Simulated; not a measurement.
# O6Cu3LuBa2, a composed functional: a self-consistent calculation at fixed positions

Program: an electronic-structure code (development build), plane waves with its own PAW datasets. The cell is disordered. It was generated, and needn't be a real material.

## Input

Lengths are in Å, energies in eV and positions fractional. Keys for the starting density, mixing and convergence are left out.

```yaml
crystal:
  lattice:
    - [6.044307, -0.560637, 0.342792]
    - [1.240528, 5.72326, -0.238723]
    - [-0.71048, -0.565259, 5.595583]
  atoms:
    - { symbol: O, position: [0.968525, 0.618854, 0.430164] }
    - { symbol: O, position: [0.364371, 0.429299, 0.457926] }
    - { symbol: Cu, position: [0.144348, 0.365001, 0.040903] }
    - { symbol: Cu, position: [0.846928, 0.115502, 0.773084] }
    - { symbol: Lu, position: [0.599341, 0.064442, 0.334787] }
    - { symbol: Ba, position: [0.111546, 0.884217, 0.150496] }
    - { symbol: Ba, position: [0.632075, 0.529967, 0.101473] }
    - { symbol: Cu, position: [0.280992, 0.771777, 0.641052] }
    - { symbol: O, position: [0.531638, 0.987227, 0.781417] }
    - { symbol: O, position: [0.861806, 0.613932, 0.748191] }
    - { symbol: O, position: [0.144539, 0.465757, 0.695968] }
    - { symbol: O, position: [0.561994, 0.356407, 0.669951] }
kpoints:
  mp_grid: { grid: [3, 3, 3], shift: [0.0, 0.0, 0.0] }
magnetization:
  spin_polarized: false
scf:
  occupations: { method: fermi_dirac }
  lower_state_search: "off"
hamiltonian:
  pseudopotentials: { kind: paw }
  xc: { exchange: { b88: 0.51, rpw86: 0.49 }, correlation: pbe }
basis:
  ecutwfc: 420
```

## Result

- Free energy: -50102.6950 eV per cell, -4175.2246 eV per atom (its zero depends on the PAW datasets)
- Energy extrapolated to zero smearing: -50102.5890 eV per cell
- Valence electrons: 138
- k-points at the start of the run: 14
- Spin: not polarised

Electrons near each atom are the smooth valence density's integral over a sphere (radii in Å: O 0.95, Cu 1.40, Lu 1.40, Ba 1.40). The spheres may overlap, only waves up to 11 Å⁻¹ are summed, and the values aren't ionic charges.

| Atom | Electrons |
|---|---|
| O 1 | 5.39 |
| O 2 | 5.46 |
| Cu 3 | 18.28 |
| Cu 4 | 18.31 |
| Lu 5 | 22.81 |
| Ba 6 | 7.49 |
| Ba 7 | 7.51 |
| Cu 8 | 18.39 |
| O 9 | 5.43 |
| O 10 | 5.33 |
| O 11 | 5.36 |
| O 12 | 5.49 |

Long-wave Fourier components of the smooth valence density, as its integral over the cell times exp(-iG·r), in electrons:

| h k l | d, Å | Re | Im |
|---|---|---|---|
| 1 0 0 | 6.032 | -1.59 | -2.95 |
| 0 1 0 | 5.747 | 5.80 | -10.1 |
| 0 0 1 | 5.587 | -6.83 | 15.0 |
| 1 1 0 | 4.410 | 0.49 | 25.5 |
| 0 1 -1 | 4.367 | -2.97 | -12.7 |
| 1 0 -1 | 4.186 | 17.7 | -14.5 |
| 1 0 1 | 4.017 | 21.4 | 10.8 |
| 1 -1 0 | 3.950 | -33.1 | 22.6 |
| 1 1 -1 | 3.749 | -21.7 | -41.6 |
| 0 1 1 | 3.722 | -15.1 | -17.6 |
| 1 -1 1 | 3.357 | 10.8 | 6.20 |
| 1 1 1 | 3.231 | -2.51 | 11.0 |
| 1 -1 -1 | 3.107 | 30.8 | 18.6 |
| 2 0 0 | 3.016 | -7.31 | -16.6 |

This state isn't known to be the ground state.
